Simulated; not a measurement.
# ClAg2Sb2, PBE: a self-consistent calculation at fixed positions

Program: an electronic-structure code (development build), plane waves with its own PAW datasets. The cell is a known structure type with other elements put in, at an estimated volume. It was generated, and needn't be a real material.

## Input

Lengths are in Å, energies in eV and positions fractional. Keys for the starting density, mixing and convergence are left out.

```yaml
crystal:
  lattice:
    - [0.0, 4.691353, 0.0]
    - [4.691353, 0.0, 0.0]
    - [2.345677, 2.345677, -5.538498]
  atoms:
    - { symbol: Cl, position: [0.0, 0.0, 0.0] }
    - { symbol: Ag, position: [0.75, 0.25, 0.5] }
    - { symbol: Ag, position: [0.25, 0.75, 0.5] }
    - { symbol: Sb, position: [0.3842, 0.3842, 0.2316] }
    - { symbol: Sb, position: [0.6158, 0.6158, 0.7684] }
kpoints:
  mp_grid: { grid: [4, 4, 3], shift: [0.0, 0.0, 0.5] }
magnetization:
  spin_polarized: false
scf:
  occupations: { method: fermi_dirac }
  lower_state_search: "off"
hamiltonian:
  pseudopotentials: { kind: paw }
  xc: pbe
basis:
  ecutwfc: 420
```

## Result

- Free energy: -29228.7771 eV per cell, -5845.7554 eV per atom (its zero depends on the PAW datasets)
- Energy extrapolated to zero smearing: -29228.7377 eV per cell
- Valence electrons: 75
- k-points at the start of the run: 17
- Spin: not polarised

Electrons near each atom are the smooth valence density's integral over a sphere (radii in Å: Cl 1.28, Ag 1.40, Sb 1.40). The spheres may overlap, only waves up to 11 Å⁻¹ are summed, and the values aren't ionic charges.

| Atom | Electrons |
|---|---|
| Cl 1 | 6.10 |
| Ag 2 | 18.06 |
| Ag 3 | 18.06 |
| Sb 4 | 13.16 |
| Sb 5 | 13.16 |

Long-wave Fourier components of the smooth valence density, as its integral over the cell times exp(-iG·r), in electrons:

| h k l | d, Å | Re | Im |
|---|---|---|---|
| 0 0 1 | 5.538 | -24.6 | 0.00 |
| 0 1 1 | 4.320 | -11.6 | 0.00 |
| 0 1 0 | 4.320 | -11.6 | 0.00 |
| 1 0 0 | 4.320 | -11.6 | 0.00 |
| 1 0 1 | 4.320 | -11.6 | 0.00 |
| 1 1 1 | 3.317 | -3.80 | 0.00 |
| 1 -1 0 | 3.317 | -3.81 | 0.00 |
| 0 1 2 | 2.901 | 13.2 | 0.00 |
| 0 1 -1 | 2.901 | 13.2 | 0.00 |
| 1 0 2 | 2.901 | 13.2 | 0.00 |
| 1 0 -1 | 2.901 | 13.2 | 0.00 |
| 1 -1 -1 | 2.846 | 29.4 | 0.00 |
| 1 1 0 | 2.846 | 29.4 | 0.00 |
| 1 1 2 | 2.846 | 29.4 | 0.00 |

This state isn't known to be the ground state.
